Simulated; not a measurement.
# Rb3Au3Sb2, PBE: a self-consistent calculation at fixed positions

Program: an electronic-structure code (development build), plane waves with its own PAW datasets. The cell is strained, with displaced atoms. It was generated, and needn't be a real material.

## Input

Lengths are in Å, energies in eV and positions fractional. Keys for the starting density, mixing and convergence are left out.

```yaml
crystal:
  lattice:
    - [3.214725, 5.55361, -0.002979]
    - [-3.216001, 5.554347, -0.001938]
    - [-3.216745, 1.848506, 7.217678]
  atoms:
    - { symbol: Rb, position: [0.490355, 0.976986, 0.488967] }
    - { symbol: Rb, position: [0.067278, 0.833176, 0.248937] }
    - { symbol: Rb, position: [0.896787, 0.184433, 0.732874] }
    - { symbol: Au, position: [0.495086, 0.533476, 0.984422] }
    - { symbol: Au, position: [0.97628, 0.497198, 0.04021] }
    - { symbol: Au, position: [0.485254, 0.014145, 0.996532] }
    - { symbol: Sb, position: [0.259226, 0.445818, 0.749982] }
    - { symbol: Sb, position: [0.786735, 0.487735, 0.264882] }
kpoints:
  mp_grid: { grid: [4, 4, 3], shift: [0.0, 0.0, 0.5] }
magnetization:
  spin_polarized: false
scf:
  occupations: { method: fermi_dirac }
  lower_state_search: "off"
hamiltonian:
  pseudopotentials: { kind: paw }
  xc: pbe
basis:
  ecutwfc: 420
```

## Result

- Free energy: -62220.0971 eV per cell, -7777.5121 eV per atom (its zero depends on the PAW datasets)
- Energy extrapolated to zero smearing: -62220.0962 eV per cell
- Valence electrons: 114
- k-points at the start of the run: 26
- Spin: not polarised

Electrons near each atom are the smooth valence density's integral over a sphere (radii in Å: Rb 1.40, Au 1.40, Sb 1.40). The spheres may overlap, only waves up to 11 Å⁻¹ are summed, and the values aren't ionic charges.

| Atom | Electrons |
|---|---|
| Rb 1 | 7.44 |
| Rb 2 | 7.48 |
| Rb 3 | 7.48 |
| Au 4 | 17.77 |
| Au 5 | 18.11 |
| Au 6 | 18.02 |
| Sb 7 | 13.36 |
| Sb 8 | 13.61 |

Long-wave Fourier components of the smooth valence density, as its integral over the cell times exp(-iG·r), in electrons:

| h k l | d, Å | Re | Im |
|---|---|---|---|
| 0 0 1 | 7.218 | 42.0 | -2.76 |
| 0 1 1 | 5.391 | -6.17 | 3.81 |
| 1 0 0 | 5.389 | -9.38 | 0.97 |
| 1 1 0 | 5.381 | -16.8 | -6.69 |
| 1 0 -1 | 4.951 | -28.7 | 8.74 |
| 0 1 0 | 4.950 | -26.9 | -2.77 |
| 1 1 1 | 4.940 | -26.6 | 1.75 |
| 0 1 2 | 3.880 | 7.59 | 9.75 |
| 1 0 1 | 3.879 | 6.26 | -9.28 |
| 1 1 -1 | 3.878 | 6.65 | -6.29 |
| 0 0 2 | 3.609 | 13.0 | -1.88 |
| 1 0 -2 | 3.419 | -28.8 | 9.85 |
| 0 1 -1 | 3.418 | -27.0 | -0.80 |
| 1 1 2 | 3.414 | -19.0 | 0.67 |

This state isn't known to be the ground state.
